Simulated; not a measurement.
# Ce2Sn6, PBEsol: a self-consistent calculation at fixed positions

Program: an electronic-structure code (development build), plane waves with its own PAW datasets. The cell matches entry 5910151 of the Crystallography Open Database, at 0.979 times its volume per atom.

## Input

Lengths are in Å, energies in eV and positions fractional. Keys for the starting density, mixing and convergence are left out.

```yaml
crystal:
  lattice:
    - [4.67739358, 0.0, 4.67739358]
    - [0.0, 4.67739358, 0.0]
    - [4.67739358, 0.0, -4.67739358]
  symmetry: { detect: false, time_reversal: true }
  atoms:
    - { symbol: Ce, position: [0.0, 0.0, 0.0], spin: 1.0 }
    - { symbol: Ce, position: [0.5, 0.0, 0.5], spin: 1.0 }
    - { symbol: Sn, position: [0.25, 0.5, 0.75] }
    - { symbol: Sn, position: [0.75, 0.5, 0.25] }
    - { symbol: Sn, position: [0.0, 0.0, 0.5] }
    - { symbol: Sn, position: [0.5, 0.0, 0.0] }
    - { symbol: Sn, position: [0.25, 0.5, 0.25] }
    - { symbol: Sn, position: [0.75, 0.5, 0.75] }
kpoints:
  mp_grid: { grid: [3, 4, 3], shift: [0.0, 0.5, 0.0] }
magnetization:
  spin_polarized: true
scf:
  occupations: { method: fermi_dirac }
  lower_state_search: "off"
hamiltonian:
  pseudopotentials: { kind: paw }
  xc: pbesol
basis:
  ecutwfc: 420
```

## Result

- Free energy: -48673.2146 eV per cell, -6084.1518 eV per atom (its zero depends on the PAW datasets)
- Energy extrapolated to zero smearing: -48673.0204 eV per cell
- Valence electrons: 108
- k-points at the start of the run: 18
- Spin: collinear
- Total spin moment of the cell: about 0.0 μB

Electrons near each atom are the smooth valence density's integral over a sphere (radii in Å: Ce 1.40, Sn 1.40). The spheres may overlap, only waves up to 11 Å⁻¹ are summed, and the values aren't ionic charges. The spin moments are the program's own, from other spheres that don't overlap.

| Atom | Electrons | Spin moment, μB |
|---|---|---|
| Ce 1 | 9.39 | 0.46 |
| Ce 2 | 9.39 | -0.46 |
| Sn 3 | 12.26 | 0.00 |
| Sn 4 | 12.26 | 0.00 |
| Sn 5 | 12.26 | 0.00 |
| Sn 6 | 12.26 | 0.00 |
| Sn 7 | 12.26 | 0.00 |
| Sn 8 | 12.26 | 0.00 |

Long-wave Fourier components of the smooth valence density, as its integral over the cell times exp(-iG·r), in electrons:

| h k l | d, Å | Re | Im |
|---|---|---|---|
| 0 1 0 | 4.677 | -6.09 | 0.00 |
| 1 0 1 | 4.677 | -6.10 | 0.00 |
| 1 0 -1 | 4.677 | -6.10 | 0.00 |
| 0 0 2 | 3.307 | -7.14 | 0.00 |
| 1 1 1 | 3.307 | -7.14 | 0.00 |
| 1 1 -1 | 3.307 | -7.14 | 0.00 |
| 1 -1 1 | 3.307 | -7.14 | 0.00 |
| 1 -1 -1 | 3.307 | -7.14 | 0.00 |
| 2 0 0 | 3.307 | -7.14 | 0.00 |
| 0 1 2 | 2.700 | 51.6 | 0.00 |
| 0 1 -2 | 2.700 | 51.6 | 0.00 |
| 2 1 0 | 2.700 | 51.6 | 0.00 |
| 2 -1 0 | 2.700 | 51.6 | 0.00 |
| 0 2 0 | 2.339 | 43.2 | 0.00 |

This state isn't known to be the ground state. An open f shell has many self-consistent states, and a run often ends in a higher one.
